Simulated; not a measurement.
# Sn3Pd3Cr3, r2SCAN: a self-consistent calculation at fixed positions

Program: an electronic-structure code (development build), plane waves with its own PAW datasets. The cell is a known structure type with other elements put in, then strained and with its atoms displaced. It was generated, and needn't be a real material.

## Input

Lengths are in Å, energies in eV and positions fractional. Keys for the starting density, mixing and convergence are left out.

```yaml
crystal:
  lattice:
    - [3.488436, 6.042687, 0.109964]
    - [-3.503149, 6.051181, 0.201768]
    - [-0.049463, 0.09697, 3.83664]
  atoms:
    - { symbol: Sn, position: [0.320451, 0.341796, 0.946002] }
    - { symbol: Sn, position: [0.702822, 0.657831, 0.005824] }
    - { symbol: Sn, position: [0.996465, 0.998243, 0.516028] }
    - { symbol: Pd, position: [0.246813, 0.750193, 0.980494] }
    - { symbol: Pd, position: [0.724968, 0.009577, 0.986851] }
    - { symbol: Pd, position: [0.00295, 0.239622, 0.997211] }
    - { symbol: Cr, position: [0.602085, 0.404395, 0.513937] }
    - { symbol: Cr, position: [0.421506, 0.98922, 0.497939] }
    - { symbol: Cr, position: [0.984854, 0.60397, 0.518924] }
kpoints:
  mp_grid: { grid: [3, 3, 5], shift: [0.5, 0.5, 0.0] }
magnetization:
  spin_polarized: false
scf:
  occupations: { method: fermi_dirac }
  lower_state_search: "off"
hamiltonian:
  pseudopotentials: { kind: paw }
  xc: r2scan
basis:
  ecutwfc: 500
```

## Result

- Free energy: -49216.0733 eV per cell, -5468.4526 eV per atom (its zero depends on the PAW datasets)
- Energy extrapolated to zero smearing: -49215.8249 eV per cell
- Valence electrons: 138
- k-points at the start of the run: 23
- Spin: not polarised

Electrons near each atom are the smooth valence density's integral over a sphere (radii in Å: Sn 1.40, Pd 1.40, Cr 1.40). The spheres may overlap, only waves up to 11 Å⁻¹ are summed, and the values aren't ionic charges.

| Atom | Electrons |
|---|---|
| Sn 1 | 12.46 |
| Sn 2 | 12.53 |
| Sn 3 | 12.63 |
| Pd 4 | 17.40 |
| Pd 5 | 17.48 |
| Pd 6 | 17.48 |
| Cr 7 | 12.93 |
| Cr 8 | 12.91 |
| Cr 9 | 13.12 |

Long-wave Fourier components of the smooth valence density, as its integral over the cell times exp(-iG·r), in electrons:

| h k l | d, Å | Re | Im |
|---|---|---|---|
| 0 1 0 | 6.054 | 8.23 | 0.58 |
| 1 0 0 | 6.046 | 8.64 | 3.16 |
| 1 1 0 | 6.041 | 4.58 | 1.11 |
| 0 0 1 | 3.832 | 18.1 | 9.08 |
| 1 -1 0 | 3.495 | -1.16 | 3.21 |
| 1 2 0 | 3.492 | 0.50 | 2.57 |
| 2 1 0 | 3.487 | 3.00 | -11.4 |
| 1 1 1 | 3.313 | -4.43 | 1.59 |
| 0 1 1 | 3.310 | 2.48 | -2.90 |
| 1 0 1 | 3.241 | 5.45 | -1.38 |
| 1 0 -1 | 3.232 | -0.03 | -2.19 |
| 0 1 -1 | 3.170 | 0.09 | -0.28 |
| 1 1 -1 | 3.164 | 4.19 | -0.34 |
| 0 2 0 | 3.027 | 4.87 | -1.81 |

This state isn't known to be the ground state.
